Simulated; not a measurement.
# Cu2Ir4S8, PBE: a self-consistent calculation at fixed positions

Program: an electronic-structure code (development build), plane waves with its own PAW datasets. The cell matches entry 9009940 of the Crystallography Open Database, at 1.023 times its volume per atom.

## Input

Lengths are in Å, energies in eV and positions fractional. Keys for the starting density, mixing and convergence are left out.

```yaml
crystal:
  lattice:
    - [0.0, 6.916583, 0.0]
    - [6.916583, 0.0, 0.0]
    - [3.458291, 3.458291, -5.050884]
  atoms:
    - { symbol: Cu, position: [0.0, 0.0, 0.0] }
    - { symbol: Cu, position: [0.75, 0.25, 0.5] }
    - { symbol: Ir, position: [0.875, 0.625, 0.75] }
    - { symbol: Ir, position: [0.375, 0.625, 0.25] }
    - { symbol: Ir, position: [0.375, 0.625, 0.75] }
    - { symbol: Ir, position: [0.375, 0.125, 0.25] }
    - { symbol: S, position: [0.629, 0.391, 0.218] }
    - { symbol: S, position: [0.141, 0.403, 0.718] }
    - { symbol: S, position: [0.153, 0.391, 0.218] }
    - { symbol: S, position: [0.141, 0.879, 0.718] }
    - { symbol: S, position: [0.121, 0.859, 0.282] }
    - { symbol: S, position: [0.609, 0.371, 0.782] }
    - { symbol: S, position: [0.597, 0.859, 0.282] }
    - { symbol: S, position: [0.609, 0.847, 0.782] }
kpoints:
  mp_grid: { grid: [3, 3, 4], shift: [0.0, 0.0, 0.5] }
magnetization:
  spin_polarized: false
scf:
  occupations: { method: fermi_dirac }
  lower_state_search: "off"
hamiltonian:
  pseudopotentials: { kind: paw }
  xc: pbe
basis:
  ecutwfc: 420
```

## Result

- Free energy: -68213.4088 eV per cell, -4872.3863 eV per atom (its zero depends on the PAW datasets)
- Energy extrapolated to zero smearing: -68213.2816 eV per cell
- Valence electrons: 154
- k-points at the start of the run: 12
- Spin: not polarised

Electrons near each atom are the smooth valence density's integral over a sphere (radii in Å: Cu 1.40, Ir 1.40, S 1.32). The spheres may overlap, only waves up to 11 Å⁻¹ are summed, and the values aren't ionic charges.

| Atom | Electrons |
|---|---|
| Cu 1 | 18.71 |
| Cu 2 | 18.71 |
| Ir 3 | 16.22 |
| Ir 4 | 16.22 |
| Ir 5 | 16.22 |
| Ir 6 | 16.22 |
| S 7 | 5.56 |
| S 8 | 5.56 |
| S 9 | 5.56 |
| S 10 | 5.56 |
| S 11 | 5.56 |
| S 12 | 5.56 |
| S 13 | 5.56 |
| S 14 | 5.56 |

Long-wave Fourier components of the smooth valence density, as its integral over the cell times exp(-iG·r), in electrons:

| h k l | d, Å | Re | Im |
|---|---|---|---|
| 0 1 1 | 5.707 | -5.34 | -5.34 |
| 1 0 1 | 5.707 | -5.34 | 5.34 |
| 0 1 0 | 5.707 | -5.34 | 5.34 |
| 1 0 0 | 5.707 | -5.34 | -5.34 |
| 1 1 2 | 3.514 | 31.4 | 0.00 |
| 1 1 0 | 3.514 | 31.4 | 0.00 |
| 1 -1 1 | 3.514 | 31.4 | 0.00 |
| 1 -1 -1 | 3.514 | 31.4 | 0.00 |
| 0 2 1 | 3.458 | 31.0 | 0.00 |
| 2 0 1 | 3.458 | 31.0 | 0.00 |
| 0 1 2 | 3.027 | 27.1 | -27.1 |
| 1 0 2 | 3.027 | 27.1 | 27.1 |
| 0 1 -1 | 3.027 | 27.1 | 27.1 |
| 1 0 -1 | 3.027 | 27.1 | -27.1 |

This state isn't known to be the ground state.
